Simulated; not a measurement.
# BaAlGeCl, PBE: a self-consistent calculation at fixed positions

Program: an electronic-structure code (development build), plane waves with its own PAW datasets. The cell is a known structure type with other elements put in, then strained and with its atoms displaced. It was generated, and needn't be a real material.

## Input

Lengths are in Å, energies in eV and positions fractional. Keys for the starting density, mixing and convergence are left out.

```yaml
crystal:
  lattice:
    - [2.326982, 4.030568, -0.000262]
    - [-2.326911, 4.030527, -9.8e-05]
    - [-0.000197, -0.000249, 5.587449]
  atoms:
    - { symbol: Ba, position: [0.999758, 0.992236, 0.005275] }
    - { symbol: Al, position: [0.664862, 0.670472, 0.536131] }
    - { symbol: Ge, position: [0.308226, 0.334664, 0.459757] }
    - { symbol: Cl, position: [0.660848, 0.668814, 0.846575] }
kpoints:
  mp_grid: { grid: [5, 5, 3], shift: [0.0, 0.0, 0.0] }
magnetization:
  spin_polarized: false
scf:
  occupations: { method: fermi_dirac }
  lower_state_search: "off"
hamiltonian:
  pseudopotentials: { kind: paw }
  xc: pbe
basis:
  ecutwfc: 420
```

## Result

- Free energy: -11861.3246 eV per cell, -2965.3311 eV per atom (its zero depends on the PAW datasets)
- Energy extrapolated to zero smearing: -11861.3061 eV per cell
- Valence electrons: 34
- k-points at the start of the run: 38
- Spin: not polarised

Electrons near each atom are the smooth valence density's integral over a sphere (radii in Å: Ba 1.40, Al 1.40, Ge 1.40, Cl 1.28). The spheres may overlap, only waves up to 11 Å⁻¹ are summed, and the values aren't ionic charges.

| Atom | Electrons |
|---|---|
| Ba 1 | 7.42 |
| Al 2 | 3.08 |
| Ge 3 | 12.86 |
| Cl 4 | 6.67 |

Long-wave Fourier components of the smooth valence density, as its integral over the cell times exp(-iG·r), in electrons:

| h k l | d, Å | Re | Im |
|---|---|---|---|
| 0 0 1 | 5.587 | -3.70 | 1.69 |
| 1 1 0 | 4.030 | -4.71 | 3.94 |
| 1 0 0 | 4.030 | -1.94 | -5.54 |
| 0 1 0 | 4.030 | -3.40 | -4.33 |
| 1 1 -1 | 3.269 | 4.38 | -8.70 |
| 1 0 -1 | 3.269 | 11.9 | 11.5 |
| 0 1 1 | 3.269 | 3.03 | 9.54 |
| 0 1 -1 | 3.269 | 13.3 | 10.5 |
| 1 1 1 | 3.269 | 14.3 | -9.05 |
| 1 0 1 | 3.269 | 1.39 | 9.50 |
| 0 0 2 | 2.794 | 10.1 | 7.08 |
| 2 1 0 | 2.327 | 11.9 | 2.68 |
| 1 2 0 | 2.327 | 12.2 | 1.34 |
| 1 -1 0 | 2.327 | 12.1 | 1.37 |

This state isn't known to be the ground state.
